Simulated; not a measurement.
# Zn4S4Br4, r2SCAN: a self-consistent calculation at fixed positions

Program: an electronic-structure code (development build), plane waves with its own PAW datasets. The cell is a known structure type with other elements put in, at an estimated volume. It was generated, and needn't be a real material.

## Input

Lengths are in Å, energies in eV and positions fractional. Keys for the starting density, mixing and convergence are left out.

```yaml
crystal:
  lattice:
    - [7.495407, 0.0, 0.0]
    - [0.0, 9.065517, 0.0]
    - [0.0, 0.0, 3.747704]
  atoms:
    - { symbol: Zn, position: [0.138, 0.135, 0.25] }
    - { symbol: Zn, position: [0.862, 0.865, 0.75] }
    - { symbol: Zn, position: [0.638, 0.365, 0.25] }
    - { symbol: Zn, position: [0.362, 0.635, 0.75] }
    - { symbol: S, position: [0.8, 0.04, 0.25] }
    - { symbol: S, position: [0.2, 0.96, 0.75] }
    - { symbol: S, position: [0.3, 0.46, 0.25] }
    - { symbol: S, position: [0.7, 0.54, 0.75] }
    - { symbol: Br, position: [0.48, 0.82, 0.25] }
    - { symbol: Br, position: [0.52, 0.18, 0.75] }
    - { symbol: Br, position: [0.98, 0.68, 0.25] }
    - { symbol: Br, position: [0.02, 0.32, 0.75] }
kpoints:
  mp_grid: { grid: [3, 2, 5], shift: [0.5, 0.5, 0.5] }
magnetization:
  spin_polarized: false
scf:
  occupations: { method: fermi_dirac }
  lower_state_search: "off"
hamiltonian:
  pseudopotentials: { kind: paw }
  xc: r2scan
basis:
  ecutwfc: 500
```

## Result

- Free energy: -28098.8907 eV per cell, -2341.5742 eV per atom (its zero depends on the PAW datasets)
- Energy extrapolated to zero smearing: -28098.6919 eV per cell
- Valence electrons: 100
- k-points at the start of the run: 6
- Spin: not polarised

Electrons near each atom are the smooth valence density's integral over a sphere (radii in Å: Zn 1.40, S 1.32, Br 1.40). The spheres may overlap, only waves up to 11 Å⁻¹ are summed, and the values aren't ionic charges.

| Atom | Electrons |
|---|---|
| Zn 1 | 11.00 |
| Zn 2 | 11.00 |
| Zn 3 | 11.00 |
| Zn 4 | 11.00 |
| S 5 | 5.14 |
| S 6 | 5.14 |
| S 7 | 5.14 |
| S 8 | 5.14 |
| Br 9 | 6.04 |
| Br 10 | 6.04 |
| Br 11 | 6.04 |
| Br 12 | 6.04 |

Long-wave Fourier components of the smooth valence density, as its integral over the cell times exp(-iG·r), in electrons:

| h k l | d, Å | Re | Im |
|---|---|---|---|
| 1 1 0 | 5.777 | 14.7 | 0.00 |
| 1 -1 0 | 5.777 | 14.7 | 0.00 |
| 0 2 0 | 4.533 | -2.26 | 0.00 |
| 1 2 0 | 3.879 | -20.1 | 0.00 |
| 1 -2 0 | 3.879 | 20.1 | 0.00 |
| 2 0 0 | 3.748 | -1.95 | 0.00 |
| 0 1 1 | 3.463 | -16.9 | 0.00 |
| 0 1 -1 | 3.463 | 16.9 | 0.00 |
| 2 1 0 | 3.463 | -27.9 | 0.00 |
| 2 -1 0 | 3.463 | 27.9 | 0.00 |
| 1 1 1 | 3.144 | -7.70 | 0.00 |
| 1 1 -1 | 3.144 | 7.70 | 0.00 |
| 1 -1 1 | 3.144 | -7.70 | 0.00 |
| 1 -1 -1 | 3.144 | 7.70 | 0.00 |

This state isn't known to be the ground state.
